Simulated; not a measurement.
# Cl2PbS2O8, r2SCAN: a self-consistent calculation at fixed positions

Program: an electronic-structure code (development build), plane waves with its own PAW datasets. The cell is a known structure type with other elements put in, then strained and with its atoms displaced. It was generated, and needn't be a real material.

## Input

Lengths are in Å, energies in eV and positions fractional. Keys for the starting density, mixing and convergence are left out.

```yaml
crystal:
  lattice:
    - [2.664225, 4.581837, 0.019003]
    - [-2.661024, 4.579989, 0.017091]
    - [0.001352, -3.027574, 6.782301]
  atoms:
    - { symbol: Cl, position: [0.806526, 0.799079, 0.390425] }
    - { symbol: Cl, position: [0.19894, 0.206417, 0.607811] }
    - { symbol: Pb, position: [0.007181, 0.996456, 0.001709] }
    - { symbol: S, position: [0.402389, 0.413212, 0.210943] }
    - { symbol: S, position: [0.594665, 0.60272, 0.792371] }
    - { symbol: O, position: [0.327639, 0.334302, 0.995755] }
    - { symbol: O, position: [0.673027, 0.658843, 3.9e-05] }
    - { symbol: O, position: [0.722584, 0.280065, 0.278689] }
    - { symbol: O, position: [0.279874, 0.723745, 0.279785] }
    - { symbol: O, position: [0.273491, 0.287709, 0.283133] }
    - { symbol: O, position: [0.721303, 0.720202, 0.717192] }
    - { symbol: O, position: [0.730518, 0.273073, 0.719833] }
    - { symbol: O, position: [0.283373, 0.71942, 0.722207] }
kpoints:
  mp_grid: { grid: [4, 4, 3], shift: [0.0, 0.0, 0.5] }
magnetization:
  spin_polarized: false
scf:
  occupations: { method: fermi_dirac }
  lower_state_search: "off"
hamiltonian:
  pseudopotentials: { kind: paw }
  xc: r2scan
basis:
  ecutwfc: 500
```

## Result

- Free energy: -20435.5054 eV per cell, -1571.9620 eV per atom (its zero depends on the PAW datasets)
- Energy extrapolated to zero smearing: -20435.2658 eV per cell
- Valence electrons: 88
- k-points at the start of the run: 26
- Spin: not polarised

Electrons near each atom are the smooth valence density's integral over a sphere (radii in Å: Cl 1.28, Pb 1.40, S 1.32, O 0.95). The spheres may overlap, only waves up to 11 Å⁻¹ are summed, and the values aren't ionic charges.

| Atom | Electrons |
|---|---|
| Cl 1 | 5.83 |
| Cl 2 | 5.82 |
| Pb 3 | 11.72 |
| S 4 | 10.86 |
| S 5 | 11.04 |
| O 6 | 5.96 |
| O 7 | 6.04 |
| O 8 | 5.95 |
| O 9 | 6.03 |
| O 10 | 5.91 |
| O 11 | 5.96 |
| O 12 | 5.87 |
| O 13 | 6.02 |

Long-wave Fourier components of the smooth valence density, as its integral over the cell times exp(-iG·r), in electrons:

| h k l | d, Å | Re | Im |
|---|---|---|---|
| 0 0 1 | 6.794 | 9.82 | -0.04 |
| 1 0 0 | 4.497 | -3.06 | -0.50 |
| 0 1 0 | 4.493 | -4.62 | 0.44 |
| 1 1 -1 | 4.462 | -4.28 | 0.03 |
| 1 1 0 | 4.190 | 10.1 | -0.49 |
| 1 0 -1 | 4.190 | 9.83 | -0.04 |
| 0 1 -1 | 4.189 | 9.36 | 0.06 |
| 1 0 1 | 3.425 | -5.90 | -0.59 |
| 0 1 1 | 3.421 | -5.83 | 0.46 |
| 0 0 2 | 3.397 | -11.8 | 0.24 |
| 1 1 -2 | 3.393 | -5.64 | 0.21 |
| 1 1 1 | 3.057 | 16.0 | -0.84 |
| 0 1 -2 | 3.047 | 15.3 | 0.04 |
| 1 0 -2 | 3.046 | 15.0 | -0.11 |

This state isn't known to be the ground state.
